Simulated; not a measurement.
# Mn2As2Au, r2SCAN with spin-orbit coupling: a self-consistent calculation at fixed positions

Program: an electronic-structure code (development build), plane waves with its own PAW datasets. The cell is a known structure type with other elements put in, then strained and with its atoms displaced. It was generated, and needn't be a real material.

## Input

Lengths are in Å, energies in eV and positions fractional. Keys for the starting density, mixing and convergence are left out.

```yaml
crystal:
  lattice:
    - [4.161248, -0.008476, -0.019577]
    - [-2.087964, 3.610719, 0.027696]
    - [-0.031388, 0.033153, 6.666067]
  atoms:
    - { symbol: Mn, position: [0.30341, 0.630879, 0.36073] }
    - { symbol: Mn, position: [0.651674, 0.314059, 0.62242] }
    - { symbol: As, position: [0.266967, 0.707585, 0.792669] }
    - { symbol: As, position: [0.661847, 0.317715, 0.234213] }
    - { symbol: Au, position: [0.023296, 0.014331, 0.00826] }
kpoints:
  mp_grid: { grid: [5, 5, 3], shift: [0.0, 0.0, 0.5] }
magnetization:
  noncollinear: true
  spin_orbit: true
scf:
  occupations: { method: fermi_dirac }
hamiltonian:
  pseudopotentials: { kind: paw_fr }
  xc: r2scan
basis:
  ecutwfc: 500
```

## Result

- Free energy: -30662.5881 eV per cell, -6132.5176 eV per atom (its zero depends on the PAW datasets)
- Energy extrapolated to zero smearing: -30662.4215 eV per cell
- Valence electrons: 79
- k-points at the start of the run: 38
- Spin: spinor wavefunctions, with every site's spin moment under 0.01 μB

Electrons near each atom are the smooth valence density's integral over a sphere (radii in Å: Mn 1.40, As 1.40, Au 1.40). The spheres may overlap, only waves up to 11 Å⁻¹ are summed, and the values aren't ionic charges.

| Atom | Electrons |
|---|---|
| Mn 1 | 14.19 |
| Mn 2 | 14.20 |
| As 3 | 14.10 |
| As 4 | 14.14 |
| Au 5 | 17.79 |

Long-wave Fourier components of the smooth valence density, as its integral over the cell times exp(-iG·r), in electrons:

| h k l | d, Å | Re | Im |
|---|---|---|---|
| 0 0 1 | 6.666 | 3.27 | -2.29 |
| 1 -1 0 | 3.611 | -14.6 | -5.61 |
| 0 1 0 | 3.606 | -6.43 | -2.75 |
| 1 0 0 | 3.598 | -4.13 | -5.04 |
| 0 0 2 | 3.333 | -8.55 | 1.90 |
| 1 -1 -1 | 3.192 | 15.2 | 4.22 |
| 0 1 1 | 3.185 | 12.5 | 6.41 |
| 1 0 -1 | 3.170 | 13.1 | -5.62 |
| 1 0 1 | 3.162 | 22.8 | -1.29 |
| 0 1 -1 | 3.159 | 25.0 | -1.03 |
| 1 -1 1 | 3.157 | 17.6 | -4.33 |
| 1 -1 -2 | 2.465 | 40.4 | 5.64 |
| 0 1 2 | 2.460 | -4.80 | -5.75 |
| 1 0 -2 | 2.449 | -6.44 | -1.18 |

A later search on this cell and these settings reached a state 967 meV per atom lower, so the state above isn't the ground state.
